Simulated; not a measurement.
# K4Cu4P4, PBE: a self-consistent calculation at fixed positions

Program: an electronic-structure code (development build), plane waves with its own PAW datasets. The cell is a known structure type with other elements put in, at an estimated volume. It was generated, and needn't be a real material.

## Input

Lengths are in Å, energies in eV and positions fractional. Keys for the starting density, mixing and convergence are left out.

```yaml
crystal:
  lattice:
    - [0.0, 0.0, 5.706311]
    - [4.903861, -4.903861, 2.853156]
    - [4.903861, 4.903861, -2.853156]
  atoms:
    - { symbol: K, position: [0.7484, 0.187, 0.187] }
    - { symbol: K, position: [0.0646, 0.187, 0.813] }
    - { symbol: K, position: [0.7484, 0.813, 0.813] }
    - { symbol: K, position: [0.4386, 0.813, 0.187] }
    - { symbol: Cu, position: [0.1103, 0.5, 0.2206] }
    - { symbol: Cu, position: [0.3897, 0.2206, 0.5] }
    - { symbol: Cu, position: [0.3897, 0.5, 0.7794] }
    - { symbol: Cu, position: [0.1103, 0.7794, 0.5] }
    - { symbol: P, position: [0.2258, 0.778, 0.778] }
    - { symbol: P, position: [0.9962, 0.778, 0.222] }
    - { symbol: P, position: [0.2258, 0.222, 0.222] }
    - { symbol: P, position: [0.5522, 0.222, 0.778] }
kpoints:
  mp_grid: { grid: [4, 3, 3], shift: [0.0, 0.0, 0.0] }
magnetization:
  spin_polarized: false
scf:
  occupations: { method: methfessel_paxton, width: 0.2466 }
  lower_state_search: "off"
hamiltonian:
  pseudopotentials: { kind: paw }
  xc: pbe
basis:
  ecutwfc: 420
```

## Result

- Free energy: -35668.5160 eV per cell, -2972.3763 eV per atom (its zero depends on the PAW datasets)
- Energy extrapolated to zero smearing: -35668.5041 eV per cell
- Valence electrons: 132
- k-points at the start of the run: 14
- Spin: not polarised

Electrons near each atom are the smooth valence density's integral over a sphere (radii in Å: K 1.40, Cu 1.40, P 1.39). The spheres may overlap, only waves up to 11 Å⁻¹ are summed, and the values aren't ionic charges.

| Atom | Electrons |
|---|---|
| K 1 | 7.99 |
| K 2 | 7.99 |
| K 3 | 7.99 |
| K 4 | 7.99 |
| Cu 5 | 19.32 |
| Cu 6 | 19.32 |
| Cu 7 | 19.32 |
| Cu 8 | 19.32 |
| P 9 | 5.53 |
| P 10 | 5.53 |
| P 11 | 5.53 |
| P 12 | 5.53 |

Long-wave Fourier components of the smooth valence density, as its integral over the cell times exp(-iG·r), in electrons:

| h k l | d, Å | Re | Im |
|---|---|---|---|
| 0 0 1 | 6.935 | -14.2 | 0.00 |
| 0 1 0 | 6.935 | -14.2 | 0.00 |
| 1 0 -1 | 4.932 | 1.10 | 40.8 |
| 1 1 0 | 4.932 | 1.10 | 40.8 |
| 1 1 -1 | 4.932 | 1.10 | -40.8 |
| 1 0 0 | 4.932 | 1.10 | -40.8 |
| 0 1 -1 | 4.904 | -7.94 | 0.00 |
| 0 1 1 | 4.904 | -7.94 | 0.00 |
| 1 1 -2 | 3.478 | -0.49 | -0.18 |
| 1 2 -1 | 3.478 | -0.49 | -0.18 |
| 1 0 1 | 3.478 | -0.49 | -0.17 |
| 1 0 -2 | 3.478 | -0.49 | 0.18 |
| 1 1 1 | 3.478 | -0.49 | 0.17 |
| 1 2 0 | 3.478 | -0.49 | 0.18 |

This state isn't known to be the ground state.
